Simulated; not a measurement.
# Sc4, r2SCAN: a self-consistent calculation at fixed positions

Program: an electronic-structure code (development build), plane waves with its own PAW datasets. The cell is disordered. It was generated, and needn't be a real material.

## Input

Lengths are in Å, energies in eV and positions fractional. Keys for the starting density, mixing and convergence are left out.

```yaml
crystal:
  lattice:
    - [5.608121, -0.668387, -0.729668]
    - [-0.586008, 3.566528, -0.570695]
    - [-0.865384, -0.499172, 5.63944]
  atoms:
    - { symbol: Sc, position: [0.830508, 0.254063, 0.802333] }
    - { symbol: Sc, position: [0.931376, 0.721823, 0.353686] }
    - { symbol: Sc, position: [0.354081, 0.592272, 0.743902] }
    - { symbol: Sc, position: [0.428025, 0.103727, 0.273546] }
kpoints:
  mp_grid: { grid: [4, 5, 4], shift: [0.0, 0.0, 0.0] }
magnetization:
  spin_polarized: false
scf:
  occupations: { method: gaussian, width: 0.0393 }
  lower_state_search: "off"
hamiltonian:
  pseudopotentials: { kind: paw }
  xc: r2scan
basis:
  ecutwfc: 500
```

## Result

- Free energy: -8561.3413 eV per cell, -2140.3353 eV per atom (its zero depends on the PAW datasets)
- Energy extrapolated to zero smearing: -8561.3395 eV per cell
- Valence electrons: 44
- k-points at the start of the run: 42
- Spin: not polarised

Electrons near each atom are the smooth valence density's integral over a sphere (radii in Å: Sc 1.40). The spheres may overlap, only waves up to 11 Å⁻¹ are summed, and the values aren't ionic charges.

| Atom | Electrons |
|---|---|
| Sc 1 | 9.39 |
| Sc 2 | 9.42 |
| Sc 3 | 9.43 |
| Sc 4 | 9.38 |

Long-wave Fourier components of the smooth valence density, as its integral over the cell times exp(-iG·r), in electrons:

| h k l | d, Å | Re | Im |
|---|---|---|---|
| 0 0 1 | 5.266 | -4.24 | 1.46 |
| 1 0 0 | 5.188 | -1.02 | 0.56 |
| 1 0 -1 | 4.540 | -0.88 | 0.89 |
| 1 -1 0 | 3.382 | -6.88 | -2.76 |
| 0 1 0 | 3.377 | -1.64 | -0.57 |
| 0 1 -1 | 3.335 | -3.84 | 4.44 |
| 1 0 1 | 3.196 | -2.43 | 0.90 |
| 1 -1 1 | 2.958 | -21.1 | 1.89 |
| 1 0 -2 | 2.752 | 9.86 | -3.18 |
| 1 -1 -1 | 2.745 | 15.5 | 7.74 |
| 2 0 -1 | 2.719 | -1.47 | 8.65 |
| 1 1 -1 | 2.675 | -1.48 | -21.7 |
| 0 0 2 | 2.633 | -16.6 | 9.85 |
| 2 0 0 | 2.594 | 2.61 | 18.3 |

This state isn't known to be the ground state.
